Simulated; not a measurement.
# Dy2N2, PBE: a self-consistent calculation at fixed positions

Program: an electronic-structure code (development build), plane waves with its own PAW datasets. The cell is a known structure type with other elements put in, at an estimated volume. It was generated, and needn't be a real material.

## Input

Lengths are in Å, energies in eV and positions fractional. Keys for the starting density, mixing and convergence are left out.

```yaml
crystal:
  lattice:
    - [4.79647831, 2.39823915, 2.39823915]
    - [2.39823915, 4.79647831, 2.39823915]
    - [2.39823915, 2.39823915, 4.79647831]
  atoms:
    - { symbol: Dy, position: [0.0, 0.0, 0.0], spin: -2.0 }
    - { symbol: Dy, position: [0.5, 0.5, 0.5], spin: 2.0 }
    - { symbol: "N", position: [0.25, 0.25, 0.25] }
    - { symbol: "N", position: [0.75, 0.75, 0.75] }
kpoints:
  mp_grid: { grid: [6, 6, 6], shift: [0.5, 0.5, 0.5] }
magnetization:
  spin_polarized: true
scf:
  occupations: { method: fermi_dirac }
  lower_state_search: "off"
hamiltonian:
  pseudopotentials: { kind: paw }
  xc: pbe
basis:
  ecutwfc: 420
```

## Result

- Free energy: -21984.7444 eV per cell, -5496.1861 eV per atom (its zero depends on the PAW datasets)
- Valence electrons: 50
- Spin: collinear
- Total spin moment of the cell: about 0.0 μB

Electrons near each atom are the smooth valence density's integral over a sphere (radii in Å: Dy 1.40, N 1.02). The spheres may overlap, only waves up to 11 Å⁻¹ are summed, and the values aren't ionic charges. The spin moments are the program's own, from other spheres that don't overlap.

| Atom | Electrons | Spin moment, μB |
|---|---|---|
| Dy 1 | 18.02 | -4.87 |
| Dy 2 | 18.02 | 4.87 |
| N 3 | 4.88 | 0.00 |
| N 4 | 4.88 | 0.00 |

Long-wave Fourier components of the smooth valence density, as its integral over the cell times exp(-iG·r), in electrons:

| h k l | d, Å | Re | Im |
|---|---|---|---|
| 0 1 1 | 2.769 | 17.1 | 0.00 |
| 1 0 1 | 2.769 | 17.1 | 0.00 |
| 1 1 0 | 2.769 | 17.1 | 0.00 |
| 2 2 2 | 2.769 | 17.1 | 0.00 |
| 1 1 2 | 2.398 | 26.4 | 0.00 |
| 1 2 1 | 2.398 | 26.4 | 0.00 |
| 2 1 1 | 2.398 | 26.4 | 0.00 |
| 0 1 -1 | 1.696 | 16.3 | 0.00 |
| 1 0 -1 | 1.696 | 16.3 | 0.00 |
| 1 -1 0 | 1.696 | 16.3 | 0.00 |
| 2 3 3 | 1.696 | 16.2 | 0.00 |
| 3 3 2 | 1.696 | 16.2 | 0.00 |
| 3 2 3 | 1.696 | 16.2 | 0.00 |
| 0 0 2 | 1.446 | 8.27 | 0.00 |

This state isn't known to be the ground state. An open f shell has many self-consistent states, and a run often ends in a higher one.
